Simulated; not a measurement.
# Na8Au16, PBEsol: a self-consistent calculation at fixed positions

Program: an electronic-structure code (development build), plane waves with its own PAW datasets. The cell is strained, with displaced atoms. It was generated, and needn't be a real material.

## Input

Lengths are in Å, energies in eV and positions fractional. Keys for the starting density, mixing and convergence are left out.

```yaml
crystal:
  lattice:
    - [-3.919999, 7.843097, 3.920877]
    - [3.919113, -3.923042, 7.843852]
    - [3.91778, 3.920693, -0.000508]
  atoms:
    - { symbol: Na, position: [0.969227, 0.994236, 0.036524] }
    - { symbol: Na, position: [0.010333, 0.523202, 0.484508] }
    - { symbol: Na, position: [0.48596, 0.748954, 0.726858] }
    - { symbol: Na, position: [0.521049, 0.231116, 0.242003] }
    - { symbol: Na, position: [0.11191, 0.197421, 0.441445] }
    - { symbol: Na, position: [0.109738, 0.693232, 0.940803] }
    - { symbol: Na, position: [0.614865, 0.935168, 0.190211] }
    - { symbol: Na, position: [0.654005, 0.442233, 0.683309] }
    - { symbol: Au, position: [0.305582, 0.479095, 0.076976] }
    - { symbol: Au, position: [0.327853, 0.981913, 0.566312] }
    - { symbol: Au, position: [0.83382, 0.213494, 0.821847] }
    - { symbol: Au, position: [0.817029, 0.722944, 0.350707] }
    - { symbol: Au, position: [0.046028, 0.340024, 0.001872] }
    - { symbol: Au, position: [0.061483, 0.853866, 0.483438] }
    - { symbol: Au, position: [0.578847, 0.598237, 0.228055] }
    - { symbol: Au, position: [0.563289, 0.113737, 0.764634] }
    - { symbol: Au, position: [0.323307, 0.462816, 0.606187] }
    - { symbol: Au, position: [0.312466, 0.966482, 0.120236] }
    - { symbol: Au, position: [0.804091, 0.213358, 0.35023] }
    - { symbol: Au, position: [0.821713, 0.732808, 0.829461] }
    - { symbol: Au, position: [0.320707, 0.700099, 0.336957] }
    - { symbol: Au, position: [0.31597, 0.219345, 0.825878] }
    - { symbol: Au, position: [0.816385, 0.97924, 0.585902] }
    - { symbol: Au, position: [0.797497, 0.478451, 0.120673] }
kpoints:
  mp_grid: { grid: [2, 2, 4], shift: [0.5, 0.0, 0.5] }
magnetization:
  spin_polarized: false
scf:
  occupations: { method: fermi_dirac }
  lower_state_search: "off"
hamiltonian:
  pseudopotentials: { kind: paw }
  xc: pbesol
basis:
  ecutwfc: 420
```

## Result

- Free energy: -219925.9785 eV per cell, -9163.5824 eV per atom (its zero depends on the PAW datasets)
- Energy extrapolated to zero smearing: -219925.8431 eV per cell
- Valence electrons: 376
- k-points at the start of the run: 8
- Spin: not polarised

Electrons near each atom are the smooth valence density's integral over a sphere (radii in Å: Na 1.40, Au 1.40). The spheres may overlap, only waves up to 11 Å⁻¹ are summed, and the values aren't ionic charges.

| Atom | Electrons |
|---|---|
| Na 1 | 8.34 |
| Na 2 | 8.30 |
| Na 3 | 8.29 |
| Na 4 | 8.35 |
| Na 5 | 8.31 |
| Na 6 | 8.29 |
| Na 7 | 8.31 |
| Na 8 | 8.31 |
| Au 9 | 17.93 |
| Au 10 | 17.91 |
| Au 11 | 17.97 |
| Au 12 | 17.97 |
| Au 13 | 17.89 |
| Au 14 | 17.92 |
| Au 15 | 17.97 |
| Au 16 | 17.91 |
| Au 17 | 17.92 |
| Au 18 | 17.91 |
| Au 19 | 17.95 |
| Au 20 | 17.94 |
| Au 21 | 17.90 |
| Au 22 | 17.90 |
| Au 23 | 17.98 |
| Au 24 | 17.95 |

Long-wave Fourier components of the smooth valence density, as its integral over the cell times exp(-iG·r), in electrons:

| h k l | d, Å | Re | Im |
|---|---|---|---|
| 0 1 0 | 9.460 | 2.15 | -1.17 |
| 1 0 0 | 9.055 | 1.61 | 7.31 |
| 1 -1 0 | 7.196 | 0.82 | 0.68 |
| 1 1 0 | 6.037 | 2.47 | 3.79 |
| 1 0 1 | 5.301 | 0.55 | -0.77 |
| 0 0 1 | 5.299 | -6.24 | -6.22 |
| 0 2 0 | 4.730 | -0.85 | -11.8 |
| 1 -1 1 | 4.729 | -5.17 | 9.54 |
| 0 1 1 | 4.726 | 4.17 | -1.02 |
| 1 -2 0 | 4.528 | -54.3 | -59.0 |
| 2 0 0 | 4.527 | -48.5 | 63.2 |
| 0 1 -1 | 4.527 | -57.9 | -51.9 |
| 1 1 1 | 4.526 | -65.2 | -41.0 |
| 2 -1 0 | 4.392 | 10.2 | 8.29 |

This state isn't known to be the ground state.
